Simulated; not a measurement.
# O12Cl4K4, PBE: a self-consistent calculation at fixed positions

Program: an electronic-structure code (development build), plane waves with its own PAW datasets. The cell is strained, with displaced atoms. It was generated, and needn't be a real material.

## Input

Lengths are in Å, energies in eV and positions fractional. Keys for the starting density, mixing and convergence are left out.

```yaml
crystal:
  lattice:
    - [4.360214, 0.021329, 0.048308]
    - [0.35773, 8.424084, -4.413116]
    - [0.828987, 0.506184, 8.507133]
  atoms:
    - { symbol: O, position: [0.627693, 0.313711, 0.720985] }
    - { symbol: O, position: [0.619376, 0.313116, 0.229161] }
    - { symbol: O, position: [0.619013, 0.812076, 0.963784] }
    - { symbol: O, position: [0.619893, 0.816313, 0.46748] }
    - { symbol: O, position: [0.102363, 0.308278, 0.461413] }
    - { symbol: O, position: [0.13156, 0.308798, 0.96261] }
    - { symbol: O, position: [0.11357, 0.811017, 0.216543] }
    - { symbol: O, position: [0.122556, 0.814185, 0.718582] }
    - { symbol: O, position: [0.605967, 0.068927, 0.351736] }
    - { symbol: O, position: [0.622556, 0.056536, 0.843627] }
    - { symbol: O, position: [0.635161, 0.5663, 0.591783] }
    - { symbol: O, position: [0.653978, 0.576815, 0.098501] }
    - { symbol: Cl, position: [0.500133, 0.258951, 0.396806] }
    - { symbol: Cl, position: [0.491002, 0.238021, 0.892356] }
    - { symbol: Cl, position: [0.489819, 0.740606, 0.124119] }
    - { symbol: Cl, position: [0.486731, 0.753278, 0.629397] }
    - { symbol: K, position: [0.014418, 0.006957, 0.006719] }
    - { symbol: K, position: [0.99667, 0.004629, 0.502019] }
    - { symbol: K, position: [0.014781, 0.489915, 0.735275] }
    - { symbol: K, position: [0.979721, 0.505979, 0.269253] }
kpoints:
  mp_grid: { grid: [4, 2, 3], shift: [0.0, 0.5, 0.5] }
magnetization:
  spin_polarized: false
scf:
  occupations: { method: gaussian, width: 0.0135 }
  lower_state_search: "off"
hamiltonian:
  pseudopotentials: { kind: paw }
  xc: pbe
basis:
  ecutwfc: 420
```

## Result

- Free energy: -17251.4190 eV per cell, -862.5709 eV per atom (its zero depends on the PAW datasets)
- Energy extrapolated to zero smearing: -17251.4190 eV per cell
- Valence electrons: 136
- k-points at the start of the run: 12
- Spin: not polarised

Electrons near each atom are the smooth valence density's integral over a sphere (radii in Å: O 0.95, Cl 1.28, K 1.40). The spheres may overlap, only waves up to 11 Å⁻¹ are summed, and the values aren't ionic charges.

| Atom | Electrons |
|---|---|
| O 1 | 5.42 |
| O 2 | 5.53 |
| O 3 | 5.46 |
| O 4 | 5.49 |
| O 5 | 5.54 |
| O 6 | 5.61 |
| O 7 | 5.53 |
| O 8 | 5.59 |
| O 9 | 5.53 |
| O 10 | 5.58 |
| O 11 | 5.51 |
| O 12 | 5.64 |
| Cl 13 | 6.75 |
| Cl 14 | 6.94 |
| Cl 15 | 7.00 |
| Cl 16 | 6.86 |
| K 17 | 7.90 |
| K 18 | 7.93 |
| K 19 | 7.97 |
| K 20 | 7.92 |

Long-wave Fourier components of the smooth valence density, as the integral over the cell of the density times exp(-iG·r), in electrons:

| h k l | d, Å | Re | Im |
|---|---|---|---|
| 0 1 0 | 8.668 | 0.48 | -0.32 |
| 0 0 1 | 7.758 | -2.33 | 0.10 |
| 0 1 -1 | 7.519 | 1.47 | 0.08 |
| 0 1 1 | 4.870 | 2.32 | 1.88 |
| 0 2 -1 | 4.694 | 0.17 | -2.29 |
| 0 2 0 | 4.334 | -8.29 | 13.0 |
| 1 0 0 | 4.318 | -6.43 | 14.6 |
| 0 1 -2 | 4.253 | -7.40 | -15.9 |
| 1 1 0 | 4.009 | -1.70 | -2.58 |
| 1 0 1 | 4.009 | 0.61 | -2.05 |
| 0 0 2 | 3.879 | 1.60 | 1.21 |
| 1 -1 1 | 3.834 | -0.59 | -1.16 |
| 0 2 -2 | 3.760 | 0.35 | -1.99 |
| 1 -1 0 | 3.735 | -0.75 | -1.29 |

This state isn't known to be the ground state.
